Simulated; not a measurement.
# Bi4Sm2Pd2, PBE: a self-consistent calculation at fixed positions

Program: an electronic-structure code (development build), plane waves with its own PAW datasets. The cell is a known structure type with other elements put in, then strained and with its atoms displaced. It was generated, and needn't be a real material.

## Input

Lengths are in Å, energies in eV and positions fractional. Keys for the starting density, mixing and convergence are left out.

```yaml
crystal:
  lattice:
    - [4.599053, 0.006726, 0.02178]
    - [0.006726, 4.532017, -0.006609]
    - [0.046811, -0.014205, 9.431161]
  atoms:
    - { symbol: Bi, position: [0.274581, 0.285345, 0.839618], spin: 0.0 }
    - { symbol: Bi, position: [0.726705, 0.726021, 0.185609], spin: 0.0 }
    - { symbol: Sm, position: [0.79522, 0.746728, 0.764169], spin: 5.0 }
    - { symbol: Sm, position: [0.268942, 0.245342, 0.244758], spin: -5.0 }
    - { symbol: Bi, position: [0.747707, 0.233164, 0.514147], spin: 0.0 }
    - { symbol: Bi, position: [0.282713, 0.703369, 0.498933], spin: 0.0 }
    - { symbol: Pd, position: [0.76006, 0.284002, 0.018079], spin: 1.0 }
    - { symbol: Pd, position: [0.25956, 0.727397, 0.992703], spin: -1.0 }
kpoints:
  mp_grid: { grid: [4, 4, 2], shift: [0.5, 0.5, 0.0] }
magnetization:
  spin_polarized: true
scf:
  occupations: { method: fermi_dirac }
hamiltonian:
  pseudopotentials: { kind: paw }
  xc: pbe
basis:
  ecutwfc: 420
```

## Result

- Free energy: -80024.9952 eV per cell, -10003.1244 eV per atom (its zero depends on the PAW datasets)
- Energy extrapolated to zero smearing: -80024.7320 eV per cell
- Valence electrons: 128
- k-points at the start of the run: 16
- Spin: collinear
- Total spin moment of the cell: about 0.0 μB

Electrons near each atom are the smooth valence density's integral over a sphere (radii in Å: Bi 1.40, Sm 1.40, Pd 1.40). The spheres may overlap, only waves up to 11 Å⁻¹ are summed, and the values aren't ionic charges. The spin moments are the program's own, from other spheres that don't overlap.

| Atom | Electrons | Spin moment, μB |
|---|---|---|
| Bi 1 | 13.06 | -0.01 |
| Bi 2 | 13.01 | 0.01 |
| Sm 3 | 13.79 | 5.57 |
| Sm 4 | 13.81 | -5.57 |
| Bi 5 | 12.92 | 0.00 |
| Bi 6 | 12.93 | 0.00 |
| Pd 7 | 17.39 | 0.00 |
| Pd 8 | 17.43 | -0.01 |

Long-wave Fourier components of the smooth valence density, as its integral over the cell times exp(-iG·r), in electrons:

| h k l | d, Å | Re | Im |
|---|---|---|---|
| 0 0 1 | 9.431 | 21.2 | -1.10 |
| 0 0 2 | 4.715 | 15.3 | -0.49 |
| 1 0 0 | 4.599 | -3.79 | -0.15 |
| 0 1 0 | 4.532 | -11.2 | -0.08 |
| 1 0 1 | 4.149 | -1.26 | 3.28 |
| 1 0 -1 | 4.118 | 3.44 | -5.47 |
| 0 1 -1 | 4.090 | 0.56 | 0.54 |
| 0 1 1 | 4.080 | -10.4 | -0.81 |
| 1 0 2 | 3.308 | 15.5 | -2.01 |
| 1 0 -2 | 3.276 | -19.2 | -2.02 |
| 0 1 -2 | 3.272 | -10.3 | -1.27 |
| 0 1 2 | 3.263 | 1.61 | -2.50 |
| 1 1 0 | 3.233 | 6.83 | 3.34 |
| 1 -1 0 | 3.223 | -5.23 | 1.85 |

This state isn't known to be the ground state. An open f shell has many self-consistent states, and a run often ends in a higher one.
